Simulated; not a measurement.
# Mn2F2Sn2, PBE with spin-orbit coupling: a self-consistent calculation at fixed positions

Program: an electronic-structure code (development build), plane waves with its own PAW datasets. The cell is a known structure type with other elements put in, then strained and with its atoms displaced. It was generated, and needn't be a real material.

## Input

Lengths are in Å, energies in eV and positions fractional. Keys for the starting density, mixing and convergence are left out.

```yaml
crystal:
  lattice:
    - [3.964056, -0.030634, 0.012702]
    - [-0.030634, 4.049626, -0.036218]
    - [0.019255, -0.054901, 5.989115]
  atoms:
    - { symbol: Mn, position: [0.996002, 0.991183, 0.011407] }
    - { symbol: Mn, position: [0.479585, 0.498069, 0.97399] }
    - { symbol: F, position: [0.501709, 0.015995, 0.727534] }
    - { symbol: F, position: [0.022686, 0.51148, 0.268042] }
    - { symbol: Sn, position: [0.520309, 0.049392, 0.293573] }
    - { symbol: Sn, position: [0.974071, 0.501953, 0.713037] }
kpoints:
  mp_grid: { grid: [5, 5, 3], shift: [0.5, 0.0, 0.5] }
magnetization:
  noncollinear: true
  spin_orbit: true
scf:
  occupations: { method: gaussian, width: 0.0997 }
hamiltonian:
  pseudopotentials: { kind: paw_fr }
  xc: pbe
basis:
  ecutwfc: 420
```

## Result

- Free energy: -21461.3685 eV per cell, -3576.8948 eV per atom (its zero depends on the PAW datasets)
- Energy extrapolated to zero smearing: -21461.3517 eV per cell
- Valence electrons: 72
- k-points at the start of the run: 38
- Spin: spinor wavefunctions, with every site's spin moment under 0.01 μB

Electrons near each atom are the smooth valence density's integral over a sphere (radii in Å: Mn 1.40, F 0.96, Sn 1.40). The spheres may overlap, only waves up to 11 Å⁻¹ are summed, and the values aren't ionic charges.

| Atom | Electrons |
|---|---|
| Mn 1 | 14.40 |
| Mn 2 | 14.44 |
| F 3 | 6.62 |
| F 4 | 6.61 |
| Sn 5 | 12.23 |
| Sn 6 | 12.32 |

Long-wave Fourier components of the smooth valence density, as its integral over the cell times exp(-iG·r), in electrons:

| h k l | d, Å | Re | Im |
|---|---|---|---|
| 0 0 1 | 5.988 | 19.2 | 1.34 |
| 0 1 0 | 4.049 | -0.53 | -2.58 |
| 1 0 0 | 3.964 | 0.00 | 0.86 |
| 0 1 -1 | 3.382 | 1.41 | 9.45 |
| 0 1 1 | 3.326 | -1.98 | -6.87 |
| 1 0 1 | 3.315 | -0.17 | 1.42 |
| 1 0 -1 | 3.296 | 1.63 | -4.64 |
| 0 0 2 | 2.994 | -4.63 | 2.16 |
| 1 -1 0 | 2.854 | -5.79 | -2.03 |
| 1 1 0 | 2.811 | -5.08 | 6.01 |
| 1 -1 1 | 2.594 | 23.9 | 2.23 |
| 1 -1 -1 | 2.559 | 22.6 | 0.61 |
| 1 1 -1 | 2.553 | 18.6 | 1.13 |
| 1 1 1 | 2.537 | 26.9 | 1.43 |

A later search on this cell and these settings reached a state 281 meV per atom lower, so the state above isn't the ground state.
